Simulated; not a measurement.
# Ir2CB2Ce, PBE: a self-consistent calculation at fixed positions

Program: an electronic-structure code (development build), plane waves with its own PAW datasets. The cell is strained, with displaced atoms. It was generated, and needn't be a real material.

## Input

Lengths are in Å, energies in eV and positions fractional. Keys for the starting density, mixing and convergence are left out.

```yaml
crystal:
  lattice:
    - [0.000367, 3.831604, -0.000167]
    - [3.831834, 0.000367, -0.000976]
    - [1.917413, 1.916209, -5.15635]
  atoms:
    - { symbol: Ir, position: [0.76758, 0.284664, 0.508996] }
    - { symbol: Ir, position: [0.231975, 0.738282, 0.499241] }
    - { symbol: C, position: [0.970235, 0.991235, 0.001551] }
    - { symbol: B, position: [0.164492, 0.143007, 0.714991] }
    - { symbol: B, position: [0.84974, 0.86675, 0.275927] }
    - { symbol: Ce, position: [0.524398, 0.455949, 0.001826] }
kpoints:
  mp_grid: { grid: [5, 5, 4], shift: [0.0, 0.0, 0.5] }
magnetization:
  spin_polarized: false
scf:
  occupations: { method: fermi_dirac }
  lower_state_search: "off"
hamiltonian:
  pseudopotentials: { kind: paw }
  xc: pbe
basis:
  ecutwfc: 420
```

## Result

- Free energy: -31011.9237 eV per cell, -5168.6540 eV per atom (its zero depends on the PAW datasets)
- Energy extrapolated to zero smearing: -31011.8539 eV per cell
- Valence electrons: 56
- k-points at the start of the run: 50
- Spin: not polarised

Electrons near each atom are the smooth valence density's integral over a sphere (radii in Å: Ir 1.40, C 1.06, B 1.15, Ce 1.40). The spheres may overlap, only waves up to 11 Å⁻¹ are summed, and the values aren't ionic charges.

| Atom | Electrons |
|---|---|
| Ir 1 | 16.41 |
| Ir 2 | 16.40 |
| C 3 | 4.32 |
| B 4 | 3.56 |
| B 5 | 3.64 |
| Ce 6 | 9.39 |

Long-wave Fourier components of the smooth valence density, as its integral over the cell times exp(-iG·r), in electrons:

| h k l | d, Å | Re | Im |
|---|---|---|---|
| 0 0 1 | 5.156 | -17.1 | 0.57 |
| 0 1 1 | 3.592 | 3.34 | -1.87 |
| 1 0 1 | 3.592 | -3.88 | 1.54 |
| 1 0 0 | 3.592 | 1.40 | 1.39 |
| 0 1 0 | 3.591 | -4.00 | -1.32 |
| 1 1 1 | 2.710 | -8.81 | 2.48 |
| 1 -1 0 | 2.709 | -9.91 | -2.67 |
| 0 0 2 | 2.578 | 20.0 | -1.12 |
| 0 1 2 | 2.559 | -6.38 | -0.40 |
| 1 0 2 | 2.559 | -0.05 | 0.74 |
| 1 0 -1 | 2.558 | -4.51 | 1.00 |
| 0 1 -1 | 2.558 | -1.00 | -0.77 |
| 1 1 2 | 2.399 | 18.8 | -1.10 |
| 1 -1 -1 | 2.398 | 19.0 | 0.69 |

This state isn't known to be the ground state.
